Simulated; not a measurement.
# Ge4Pt4Tb4, PBE: a self-consistent calculation at fixed positions

Program: an electronic-structure code (development build), plane waves with its own PAW datasets. The cell is a known structure type with other elements put in, at an estimated volume. It was generated, and needn't be a real material.

## Input

Lengths are in Å, energies in eV and positions fractional. Keys for the starting density, mixing and convergence are left out.

```yaml
crystal:
  lattice:
    - [7.155855, 0.0, 0.0]
    - [0.0, 4.442833, 0.0]
    - [0.0, 0.0, 7.743276]
  atoms:
    - { symbol: Ge, position: [0.8368, 0.25, 0.5688] }
    - { symbol: Ge, position: [0.6632, 0.75, 0.0688] }
    - { symbol: Ge, position: [0.3368, 0.25, 0.9312] }
    - { symbol: Ge, position: [0.1632, 0.75, 0.4312] }
    - { symbol: Pt, position: [0.219, 0.25, 0.6166] }
    - { symbol: Pt, position: [0.281, 0.75, 0.1166] }
    - { symbol: Pt, position: [0.719, 0.25, 0.8834] }
    - { symbol: Pt, position: [0.781, 0.75, 0.3834] }
    - { symbol: Tb, position: [0.0, 0.25, 0.1913] }
    - { symbol: Tb, position: [0.5, 0.75, 0.6913] }
    - { symbol: Tb, position: [0.5, 0.25, 0.3087] }
    - { symbol: Tb, position: [0.0, 0.75, 0.8087] }
kpoints:
  mp_grid: { grid: [3, 4, 3], shift: [0.0, 0.0, 0.0] }
magnetization:
  spin_polarized: false
scf:
  occupations: { method: fermi_dirac }
  lower_state_search: "off"
hamiltonian:
  pseudopotentials: { kind: paw }
  xc: pbe
basis:
  ecutwfc: 420
```

## Result

- Free energy: -107039.0420 eV per cell, -8919.9202 eV per atom (its zero depends on the PAW datasets)
- Energy extrapolated to zero smearing: -107037.3867 eV per cell
- Valence electrons: 204
- k-points at the start of the run: 12
- Spin: not polarised

Electrons near each atom are the smooth valence density's integral over a sphere (radii in Å: Ge 1.40, Pt 1.40, Tb 1.40). The spheres may overlap, only waves up to 11 Å⁻¹ are summed, and the values aren't ionic charges.

| Atom | Electrons |
|---|---|
| Ge 1 | 12.98 |
| Ge 2 | 12.98 |
| Ge 3 | 12.98 |
| Ge 4 | 12.98 |
| Pt 5 | 17.04 |
| Pt 6 | 17.04 |
| Pt 7 | 17.04 |
| Pt 8 | 17.04 |
| Tb 9 | 16.91 |
| Tb 10 | 16.91 |
| Tb 11 | 16.91 |
| Tb 12 | 16.91 |

Long-wave Fourier components of the smooth valence density, as its integral over the cell times exp(-iG·r), in electrons:

| h k l | d, Å | Re | Im |
|---|---|---|---|
| 1 0 1 | 5.255 | -8.93 | 0.00 |
| 1 0 -1 | 5.255 | -8.93 | 0.00 |
| 0 0 2 | 3.872 | -6.82 | 0.00 |
| 0 1 1 | 3.854 | 2.44 | 0.00 |
| 0 1 -1 | 3.854 | -2.44 | 0.00 |
| 2 0 0 | 3.578 | -13.6 | 0.00 |
| 1 0 2 | 3.405 | -20.4 | 0.00 |
| 1 0 -2 | 3.405 | 20.4 | 0.00 |
| 1 1 1 | 3.393 | 3.14 | 0.00 |
| 1 1 -1 | 3.393 | 3.14 | 0.00 |
| 1 -1 1 | 3.393 | -3.14 | 0.00 |
| 1 -1 -1 | 3.393 | -3.14 | 0.00 |
| 2 0 1 | 3.248 | -3.21 | 0.00 |
| 2 0 -1 | 3.248 | 3.21 | 0.00 |

This state isn't known to be the ground state.
